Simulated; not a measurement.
# Sr2B4Ir4, PBE: a self-consistent calculation at fixed positions

Program: an electronic-structure code (development build), plane waves with its own PAW datasets. The cell is strained, with displaced atoms. It was generated, and needn't be a real material.

## Input

Lengths are in Å, energies in eV and positions fractional. Keys for the starting density, mixing and convergence are left out.

```yaml
crystal:
  lattice:
    - [0.077984, 4.683626, 3.152508]
    - [-0.018827, -4.587529, 3.002568]
    - [5.259099, 0.007146, -3.024913]
  atoms:
    - { symbol: Sr, position: [0.010281, 0.975847, 0.986677] }
    - { symbol: Sr, position: [0.743408, 0.25734, 0.485694] }
    - { symbol: B, position: [0.28145, 0.667729, 0.980986] }
    - { symbol: B, position: [0.676781, 0.324746, 0.979319] }
    - { symbol: B, position: [0.447913, 0.603007, 0.498085] }
    - { symbol: B, position: [0.095968, 0.96925, 0.513792] }
    - { symbol: Ir, position: [0.371299, 0.38538, 0.76276] }
    - { symbol: Ir, position: [0.630535, 0.639414, 0.295469] }
    - { symbol: Ir, position: [0.41385, 0.909773, 0.775682] }
    - { symbol: Ir, position: [0.151804, 0.639546, 0.248311] }
kpoints:
  mp_grid: { grid: [4, 4, 4], shift: [0.5, 0.5, 0.0] }
magnetization:
  spin_polarized: false
scf:
  occupations: { method: fermi_dirac, width: 0.0136 }
  lower_state_search: "off"
hamiltonian:
  pseudopotentials: { kind: paw }
  xc: pbe
basis:
  ecutwfc: 420
```

## Result

- Free energy: -55457.3727 eV per cell, -5545.7373 eV per atom (its zero depends on the PAW datasets)
- Energy extrapolated to zero smearing: -55457.3723 eV per cell
- Valence electrons: 100
- k-points at the start of the run: 32
- Spin: not polarised

Electrons near each atom are the smooth valence density's integral over a sphere (radii in Å: Sr 1.40, B 1.15, Ir 1.40). The spheres may overlap, only waves up to 11 Å⁻¹ are summed, and the values aren't ionic charges.

| Atom | Electrons |
|---|---|
| Sr 1 | 8.19 |
| Sr 2 | 8.19 |
| B 3 | 3.29 |
| B 4 | 3.20 |
| B 5 | 3.67 |
| B 6 | 3.04 |
| Ir 7 | 16.48 |
| Ir 8 | 16.46 |
| Ir 9 | 16.49 |
| Ir 10 | 16.43 |

Long-wave Fourier components of the smooth valence density, as its integral over the cell times exp(-iG·r), in electrons:

| h k l | d, Å | Re | Im |
|---|---|---|---|
| 0 0 1 | 5.287 | -0.46 | 1.05 |
| 1 0 0 | 4.719 | -17.4 | -13.5 |
| 1 -1 0 | 4.633 | -0.35 | 1.17 |
| 1 0 -1 | 4.617 | -9.57 | 8.52 |
| 0 1 0 | 4.567 | -11.0 | 14.7 |
| 0 1 -1 | 4.551 | -13.1 | -14.7 |
| 1 -1 1 | 3.520 | 2.32 | 0.12 |
| 1 -1 -1 | 3.450 | 1.48 | -2.49 |
| 1 1 -1 | 3.076 | 0.84 | 9.36 |
| 1 0 1 | 2.956 | 15.6 | -21.2 |
| 0 1 1 | 2.897 | 20.9 | 15.6 |
| 0 1 -2 | 2.885 | 17.5 | -13.2 |
| 1 0 -2 | 2.881 | 19.6 | 23.4 |
| 2 -1 0 | 2.721 | -2.55 | 4.43 |

This state isn't known to be the ground state.
